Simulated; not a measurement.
# Mg3Tl3Ce3, a composed functional: a self-consistent calculation at fixed positions

Program: an electronic-structure code (development build), plane waves with its own PAW datasets. The cell is strained, with displaced atoms. It was generated, and needn't be a real material.

## Input

Lengths are in Å, energies in eV and positions fractional. Keys for the starting density, mixing and convergence are left out.

```yaml
crystal:
  lattice:
    - [4.008906, 6.907648, -0.028343]
    - [-3.883136, 6.835035, -0.025851]
    - [-0.001525, -0.019149, 4.765155]
  atoms:
    - { symbol: Mg, position: [0.754097, 0.235695, 0.499889] }
    - { symbol: Mg, position: [0.246504, 0.995901, 0.50347] }
    - { symbol: Mg, position: [0.004312, 0.756685, 0.502501] }
    - { symbol: Tl, position: [0.00842, 0.00437, 0.990496] }
    - { symbol: Tl, position: [0.672449, 0.656811, 0.488563] }
    - { symbol: Tl, position: [0.321713, 0.341422, 0.497957] }
    - { symbol: Ce, position: [0.432632, 0.568726, 0.010558] }
    - { symbol: Ce, position: [0.575638, 0.987333, 0.992275] }
    - { symbol: Ce, position: [0.997525, 0.433594, 0.99947] }
kpoints:
  mp_grid: { grid: [3, 3, 4], shift: [0.0, 0.0, 0.0] }
magnetization:
  spin_polarized: false
scf:
  occupations: { method: fermi_dirac, width: 0.0277 }
  lower_state_search: "off"
hamiltonian:
  pseudopotentials: { kind: paw }
  xc:
    exchange: { pbe: { weight: 1.0, kappa: 0.624, mu: 0.1313 } }
    correlation: { pbe: { weight: 1.0, beta: 0.071 } }
basis:
  ecutwfc: 420
```

## Result

- Free energy: -59029.2824 eV per cell, -6558.8092 eV per atom (its zero depends on the PAW datasets)
- Energy extrapolated to zero smearing: -59029.2225 eV per cell
- Valence electrons: 105
- k-points at the start of the run: 19
- Spin: not polarised

Electrons near each atom are the smooth valence density's integral over a sphere (radii in Å: Mg 1.40, Tl 1.40, Ce 1.40). The spheres may overlap, only waves up to 11 Å⁻¹ are summed, and the values aren't ionic charges.

| Atom | Electrons |
|---|---|
| Mg 1 | 8.85 |
| Mg 2 | 8.86 |
| Mg 3 | 8.86 |
| Tl 4 | 11.39 |
| Tl 5 | 11.44 |
| Tl 6 | 11.43 |
| Ce 7 | 9.24 |
| Ce 8 | 9.23 |
| Ce 9 | 9.24 |

Long-wave Fourier components of the smooth valence density, as its integral over the cell times exp(-iG·r), in electrons:

| h k l | d, Å | Re | Im |
|---|---|---|---|
| 1 0 0 | 6.898 | 2.81 | -0.43 |
| 1 1 0 | 6.870 | 2.05 | -1.03 |
| 0 1 0 | 6.789 | 1.16 | 0.79 |
| 0 0 1 | 4.765 | -11.6 | -0.06 |
| 2 1 0 | 3.993 | 11.5 | 4.17 |
| 1 -1 0 | 3.946 | 11.5 | -3.88 |
| 1 1 -1 | 3.930 | 3.80 | -1.46 |
| 1 2 0 | 3.930 | 12.6 | -5.46 |
| 1 0 -1 | 3.929 | 2.92 | -0.81 |
| 1 0 1 | 3.912 | 3.60 | 1.46 |
| 0 1 -1 | 3.907 | 3.62 | -1.60 |
| 1 1 1 | 3.901 | 2.80 | -1.16 |
| 0 1 1 | 3.894 | 4.55 | 2.01 |
| 2 0 0 | 3.449 | 3.43 | -1.73 |

This state isn't known to be the ground state.
